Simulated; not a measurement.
# Tm4As4S4, PBE: a self-consistent calculation at fixed positions

Program: an electronic-structure code (development build), plane waves with its own PAW datasets. The cell is a known structure type with other elements put in, then strained and with its atoms displaced. It was generated, and needn't be a real material.

## Input

Lengths are in Å, energies in eV and positions fractional. Keys for the starting density, mixing and convergence are left out.

```yaml
crystal:
  lattice:
    - [17.202806, 0.031999, -0.011208]
    - [0.007207, 3.852137, 0.006597]
    - [-0.002558, 0.006685, 3.913348]
  atoms:
    - { symbol: Tm, position: [0.362635, 0.240951, 0.221319] }
    - { symbol: Tm, position: [0.146776, 0.740124, 0.733727] }
    - { symbol: Tm, position: [0.857554, 0.249424, 0.300895] }
    - { symbol: Tm, position: [0.643043, 0.747464, 0.785675] }
    - { symbol: As, position: [0.49669, 0.24726, 0.830128] }
    - { symbol: As, position: [0.997422, 0.719066, 0.287839] }
    - { symbol: As, position: [0.992548, 0.293558, 0.711683] }
    - { symbol: As, position: [0.496696, 0.782892, 0.220085] }
    - { symbol: S, position: [0.18252, 0.239648, 0.249436] }
    - { symbol: S, position: [0.312738, 0.768606, 0.737058] }
    - { symbol: S, position: [0.682713, 0.278161, 0.24715] }
    - { symbol: S, position: [0.81261, 0.765154, 0.733975] }
kpoints:
  mp_grid: { grid: [1, 5, 5], shift: [0.0, 0.5, 0.0] }
magnetization:
  spin_polarized: false
scf:
  occupations: { method: fermi_dirac }
  lower_state_search: "off"
hamiltonian:
  pseudopotentials: { kind: paw }
  xc: pbe
basis:
  ecutwfc: 420
```

## Result

- Free energy: -74693.3374 eV per cell, -6224.4448 eV per atom (its zero depends on the PAW datasets)
- Energy extrapolated to zero smearing: -74692.5657 eV per cell
- Valence electrons: 176
- k-points at the start of the run: 13
- Spin: not polarised

Electrons near each atom are the smooth valence density's integral over a sphere (radii in Å: Tm 1.40, As 1.40, S 1.32). The spheres may overlap, only waves up to 11 Å⁻¹ are summed, and the values aren't ionic charges.

| Atom | Electrons |
|---|---|
| Tm 1 | 20.84 |
| Tm 2 | 20.79 |
| Tm 3 | 20.85 |
| Tm 4 | 20.81 |
| As 5 | 14.17 |
| As 6 | 14.09 |
| As 7 | 14.11 |
| As 8 | 14.15 |
| S 9 | 5.32 |
| S 10 | 5.31 |
| S 11 | 5.35 |
| S 12 | 5.35 |

Long-wave Fourier components of the smooth valence density, as its integral over the cell times exp(-iG·r), in electrons:

| h k l | d, Å | Re | Im |
|---|---|---|---|
| 1 0 0 | 17.203 | -0.99 | 0.46 |
| 2 0 0 | 8.601 | 22.7 | 3.11 |
| 3 0 0 | 5.734 | -1.59 | 0.43 |
| 4 0 0 | 4.301 | -20.2 | 9.23 |
| 0 0 1 | 3.913 | 1.37 | -0.64 |
| 0 1 0 | 3.852 | -2.71 | -0.04 |
| 1 0 -1 | 3.817 | -22.4 | -4.51 |
| 1 0 1 | 3.815 | -22.3 | -0.71 |
| 1 1 0 | 3.762 | -7.72 | -0.68 |
| 1 -1 0 | 3.756 | -9.49 | -1.69 |
| 2 0 -1 | 3.564 | -51.9 | -1.05 |
| 2 0 1 | 3.560 | 57.6 | -8.56 |
| 2 1 0 | 3.521 | 54.7 | 0.46 |
| 2 -1 0 | 3.511 | -60.1 | 5.30 |

This state isn't known to be the ground state.
